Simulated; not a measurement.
# Sr2Pd2Sn6, a composed functional: a self-consistent calculation at fixed positions

Program: an electronic-structure code (development build), plane waves with its own PAW datasets. The cell is a slab in vacuum. It was generated, and needn't be a real material.

## Input

Lengths are in Å, energies in eV and positions fractional. Keys for the starting density, mixing and convergence are left out.

```yaml
crystal:
  lattice:
    - [4.813923, 0.0, 0.0]
    - [2.46204, -6.106455, 0.0]
    - [0.0, 0.0, 24.62694545]
  atoms:
    - { symbol: Sr, position: [0.82227, 0.29527, 0.47683487] }
    - { symbol: Sr, position: [0.70714, 0.552787, 0.6548496] }
    - { symbol: Pd, position: [0.512846, 0.899943, 0.40157686] }
    - { symbol: Pd, position: [0.420765, 0.16293, 0.58656854] }
    - { symbol: Sn, position: [0.749278, 0.552081, 0.3451504] }
    - { symbol: Sn, position: [0.574095, 0.872369, 0.51553034] }
    - { symbol: Sn, position: [0.168559, 0.695386, 0.41771148] }
    - { symbol: Sn, position: [0.994837, 0.986892, 0.60789248] }
    - { symbol: Sn, position: [0.366551, 0.253423, 0.36052535] }
    - { symbol: Sn, position: [0.210645, 0.547563, 0.54814223] }
kpoints:
  mp_grid: { grid: [4, 3, 1], shift: [0.0, 0.5, 0.0] }
magnetization:
  spin_polarized: false
scf:
  occupations: { method: fermi_dirac, width: 0.0802 }
  lower_state_search: "off"
hamiltonian:
  pseudopotentials: { kind: paw }
  xc: { exchange: { slater: 0.24, rpbe: 0.76 }, correlation: vwn5 }
efield:
  axis: 3
  dipole_correction: true
basis:
  ecutwfc: 420
```

## Result

- Free energy: -57334.0019 eV per cell, -5733.4002 eV per atom (its zero depends on the PAW datasets)
- Energy extrapolated to zero smearing: -57333.9385 eV per cell
- Valence electrons: 140
- k-points at the start of the run: 7
- Spin: not polarised

Electrons near each atom are the smooth valence density's integral over a sphere (radii in Å: Sr 1.40, Pd 1.40, Sn 1.40). The spheres may overlap, only waves up to 11 Å⁻¹ are summed, and the values aren't ionic charges.

| Atom | Electrons |
|---|---|
| Sr 1 | 8.03 |
| Sr 2 | 7.95 |
| Pd 3 | 17.55 |
| Pd 4 | 17.47 |
| Sn 5 | 12.27 |
| Sn 6 | 12.30 |
| Sn 7 | 12.29 |
| Sn 8 | 12.28 |
| Sn 9 | 12.34 |
| Sn 10 | 12.35 |

Long-wave Fourier components of the smooth valence density, as its integral over the cell times exp(-iG·r), in electrons:

| h k l | d, Å | Re | Im |
|---|---|---|---|
| 0 0 1 | 24.627 | -112 | -9.23 |
| 0 0 2 | 12.313 | 46.2 | 8.81 |
| 0 0 3 | 8.209 | 15.4 | 2.47 |
| 0 0 4 | 6.157 | -42.6 | -16.4 |
| 0 1 0 | 6.106 | 5.21 | 6.96 |
| 0 1 1 | 5.927 | -1.59 | 0.72 |
| 0 1 -1 | 5.927 | -14.6 | -14.5 |
| 0 1 2 | 5.471 | -1.68 | -3.15 |
| 0 1 -2 | 5.471 | 24.9 | 16.3 |
| 0 0 5 | 4.925 | 34.6 | 22.9 |
| 0 1 3 | 4.899 | 11.5 | -0.41 |
| 0 1 -3 | 4.899 | -25.0 | -10.9 |
| 1 1 0 | 4.492 | -23.8 | 2.45 |
| 1 0 0 | 4.465 | -24.6 | -5.49 |

This state isn't known to be the ground state.
